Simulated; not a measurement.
# C2H4, PBE: a self-consistent calculation at fixed positions

Program: an electronic-structure code (development build), plane waves with its own PAW datasets. The system is an isolated atom, molecule or cluster in a periodic box.

## Input

Lengths are in Å, energies in eV and positions fractional. Keys for the starting density, mixing and convergence are left out.

```yaml
crystal:
  lattice:
    - [11.744598, 0.0, 0.0]
    - [0.0, 11.114506, 0.0]
    - [0.0, 0.0, 11.213778]
  atoms:
    - { symbol: C, position: [0.443758752, 0.497626962, 0.416954633], spin: 2.0 }
    - { symbol: C, position: [0.540740767, 0.479327078, 0.50582411] }
    - { symbol: H, position: [0.391686245, 0.572300712, 0.446421708] }
    - { symbol: H, position: [0.576521446, 0.565986803, 0.527764918] }
    - { symbol: H, position: [0.509915811, 0.435565868, 0.583045367] }
    - { symbol: H, position: [0.608313755, 0.427699288, 0.466368855] }
kpoints:
  mp_grid: { grid: [1, 1, 1], shift: [0.0, 0.0, 0.0] }
magnetization:
  spin_polarized: true
scf:
  occupations: { method: gaussian, width: 0.0429 }
hamiltonian:
  pseudopotentials: { kind: paw }
  xc: pbe
basis:
  ecutwfc: 420
```

## Result

- Free energy: -561.9662 eV per cell, -93.6610 eV per atom (its zero depends on the PAW datasets)
- Energy extrapolated to zero smearing: -561.9662 eV per cell
- Valence electrons: 12
- k-points at the start of the run: 1
- Spin: collinear
- Total spin moment of the cell: about 0.0 μB

Electrons near each atom are the smooth valence density's integral over a sphere (radii in Å: C 1.06, H 0.66). The spheres may overlap, only waves up to 11 Å⁻¹ are summed, and the values aren't ionic charges. The spin moments are the program's own, from other spheres that don't overlap.

| Atom | Electrons | Spin moment, μB |
|---|---|---|
| C 1 | 3.80 | 0.00 |
| C 2 | 4.69 | 0.00 |
| H 3 | 0.89 | 0.00 |
| H 4 | 0.88 | 0.02 |
| H 5 | 0.89 | -0.01 |
| H 6 | 0.90 | -0.01 |

Long-wave Fourier components of the smooth valence density, as its integral over the cell times exp(-iG·r), in electrons:

| h k l | d, Å | Re | Im |
|---|---|---|---|
| 1 0 0 | 11.745 | -10.7 | 0.09 |
| 0 0 1 | 11.214 | -10.7 | -1.78 |
| 0 1 0 | 11.114 | -11.2 | -0.61 |
| 1 0 1 | 8.111 | 8.65 | 1.19 |
| 1 0 -1 | 8.111 | 10.5 | -1.80 |
| 1 1 0 | 8.073 | 10.4 | 0.55 |
| 1 -1 0 | 8.073 | 9.53 | -0.66 |
| 0 1 1 | 7.894 | 10.1 | 2.23 |
| 0 1 -1 | 7.894 | 9.91 | -1.16 |
| 1 1 1 | 6.552 | -8.58 | -1.80 |
| 1 1 -1 | 6.552 | -10.1 | 1.27 |
| 1 -1 1 | 6.552 | -7.56 | -0.53 |
| 1 -1 -1 | 6.552 | -9.47 | 2.11 |
| 2 0 0 | 5.872 | 7.41 | -0.23 |

This state isn't known to be the ground state.
